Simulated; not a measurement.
# IPSb2, PBE0 with spin-orbit coupling: a self-consistent calculation at fixed positions

Program: an electronic-structure code (development build), plane waves with its own PAW datasets. The cell is a known structure type with other elements put in, then strained and with its atoms displaced. It was generated, and needn't be a real material.

## Input

Lengths are in Å, energies in eV and positions fractional. Keys for the starting density, mixing and convergence are left out.

```yaml
crystal:
  lattice:
    - [2.168947, 3.746354, -0.002281]
    - [-2.169056, 3.746417, -0.005501]
    - [0.00562, -2.505382, 7.515685]
  atoms:
    - { symbol: I, position: [0.010083, 0.994748, 0.989945] }
    - { symbol: P, position: [0.534033, 0.460766, 0.503523] }
    - { symbol: Sb, position: [0.224465, 0.220254, 0.695311] }
    - { symbol: Sb, position: [0.766859, 0.782935, 0.302892] }
kpoints:
  mp_grid: { grid: [3, 3, 1], shift: [0, 0, 0] }
magnetization:
  noncollinear: true
  spin_orbit: true
scf:
  occupations: { method: fermi_dirac }
hamiltonian:
  pseudopotentials: { kind: paw_fr }
  xc: pbe0
basis:
  ecutwfc: 420
```

## Result

The hybrid ran on the mesh above. Its free energy and density were then corrected to a 5×5×3 mesh, by adding the change that a PBE run showed between the two meshes.

- Free energy: -21241.0782 eV per cell, -5310.2695 eV per atom (its zero depends on the PAW datasets)
- Valence electrons: 52
- k-points at the start of the run: 5
- Spin: spinor wavefunctions, with every site's spin moment under 0.01 μB

Electrons near each atom are the smooth valence density's integral over a sphere (radii in Å: I 1.40, P 1.39, Sb 1.40). The spheres may overlap, only waves up to 11 Å⁻¹ are summed, and the values aren't ionic charges.

| Atom | Electrons |
|---|---|
| I 1 | 15.00 |
| P 2 | 4.23 |
| Sb 3 | 12.85 |
| Sb 4 | 12.84 |

Long-wave Fourier components of the smooth valence density, as its integral over the cell times exp(-iG·r), in electrons:

| h k l | d, Å | Re | Im |
|---|---|---|---|
| 0 0 1 | 7.513 | 2.23 | 1.01 |
| 0 0 2 | 3.756 | -1.73 | 1.21 |
| 1 0 0 | 3.703 | 12.0 | -0.13 |
| 0 1 0 | 3.702 | 13.3 | -0.25 |
| 1 1 -1 | 3.697 | 9.36 | -1.24 |
| 0 1 -1 | 3.564 | -5.99 | 0.58 |
| 1 0 -1 | 3.562 | -5.80 | -2.32 |
| 1 1 0 | 3.553 | -5.00 | -0.59 |
| 1 0 1 | 3.125 | 28.4 | 0.07 |
| 1 1 -2 | 3.123 | 29.2 | -1.39 |
| 0 1 1 | 3.121 | 27.8 | 1.37 |
| 0 1 -2 | 2.888 | 16.1 | -1.52 |
| 1 0 -2 | 2.884 | 16.8 | -1.42 |
| 1 1 1 | 2.878 | 18.7 | 0.54 |

This state isn't known to be the ground state.
